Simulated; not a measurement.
# Mg2C2O6, LC-ωPBE: a self-consistent calculation at fixed positions

Program: an electronic-structure code (development build), plane waves with its own PAW datasets. The cell is strained, with displaced atoms. It was generated, and needn't be a real material.

## Input

Lengths are in Å, energies in eV and positions fractional. Keys for the starting density, mixing and convergence are left out.

```yaml
crystal:
  lattice:
    - [2.328794, 3.951131, 0.020799]
    - [-2.298633, 3.933717, 0.031231]
    - [-0.021322, -2.595832, 5.004477]
  atoms:
    - { symbol: Mg, position: [0.976234, 0.983409, 0.977538] }
    - { symbol: Mg, position: [0.50645, 0.495131, 0.484819] }
    - { symbol: C, position: [0.24761, 0.235914, 0.742098] }
    - { symbol: C, position: [0.742785, 0.750353, 0.244549] }
    - { symbol: O, position: [0.542071, 0.982927, 0.739322] }
    - { symbol: O, position: [0.249988, 0.522906, 0.745554] }
    - { symbol: O, position: [0.965775, 0.242716, 0.721052] }
    - { symbol: O, position: [0.471317, 0.045195, 0.251447] }
    - { symbol: O, position: [0.744925, 0.459398, 0.260829] }
    - { symbol: O, position: [0.0351, 0.739213, 0.238703] }
kpoints:
  mp_grid: { grid: [3, 3, 2], shift: [0, 0, 0] }
magnetization:
  spin_polarized: false
scf:
  occupations: { method: methfessel_paxton, width: 0.011 }
hamiltonian:
  pseudopotentials: { kind: paw }
  xc: lc_wpbe
basis:
  ecutwfc: 420
```

## Result

The hybrid ran on the mesh above. Its free energy and density were then corrected to a 5×5×4 mesh, by adding the change that a PBE run showed between the two meshes.

- Free energy: -7767.8083 eV per cell, -776.7808 eV per atom (its zero depends on the PAW datasets)
- Valence electrons: 64
- k-points at the start of the run: 10
- Spin: not polarised

Electrons near each atom are the smooth valence density's integral over a sphere (radii in Å: Mg 1.40, C 1.06, O 0.95). The spheres may overlap, only waves up to 11 Å⁻¹ are summed, and the values aren't ionic charges.

| Atom | Electrons |
|---|---|
| Mg 1 | 9.59 |
| Mg 2 | 9.82 |
| C 3 | 6.10 |
| C 4 | 5.39 |
| O 5 | 6.07 |
| O 6 | 6.02 |
| O 7 | 6.10 |
| O 8 | 5.98 |
| O 9 | 5.95 |
| O 10 | 5.98 |

Long-wave Fourier components of the smooth valence density, as its integral over the cell times exp(-iG·r), in electrons:

| h k l | d, Å | Re | Im |
|---|---|---|---|
| 0 0 1 | 5.021 | -1.66 | 0.32 |
| 1 0 0 | 3.872 | -0.32 | 1.86 |
| 0 1 0 | 3.856 | 0.00 | -0.86 |
| 1 1 -1 | 3.801 | 0.33 | 3.26 |
| 1 0 -1 | 3.532 | 4.74 | -1.65 |
| 1 1 0 | 3.512 | 4.71 | 3.08 |
| 0 1 -1 | 3.502 | 4.72 | -0.06 |
| 0 1 1 | 2.749 | 21.9 | 4.46 |
| 1 0 1 | 2.747 | 21.4 | 2.28 |
| 1 1 -2 | 2.705 | 21.6 | -3.28 |
| 0 0 2 | 2.511 | -13.9 | 0.73 |
| 1 1 1 | 2.409 | -0.54 | 2.86 |
| 1 0 -2 | 2.404 | 0.97 | 1.91 |
| 0 1 -2 | 2.390 | 0.55 | 1.53 |

This state isn't known to be the ground state.
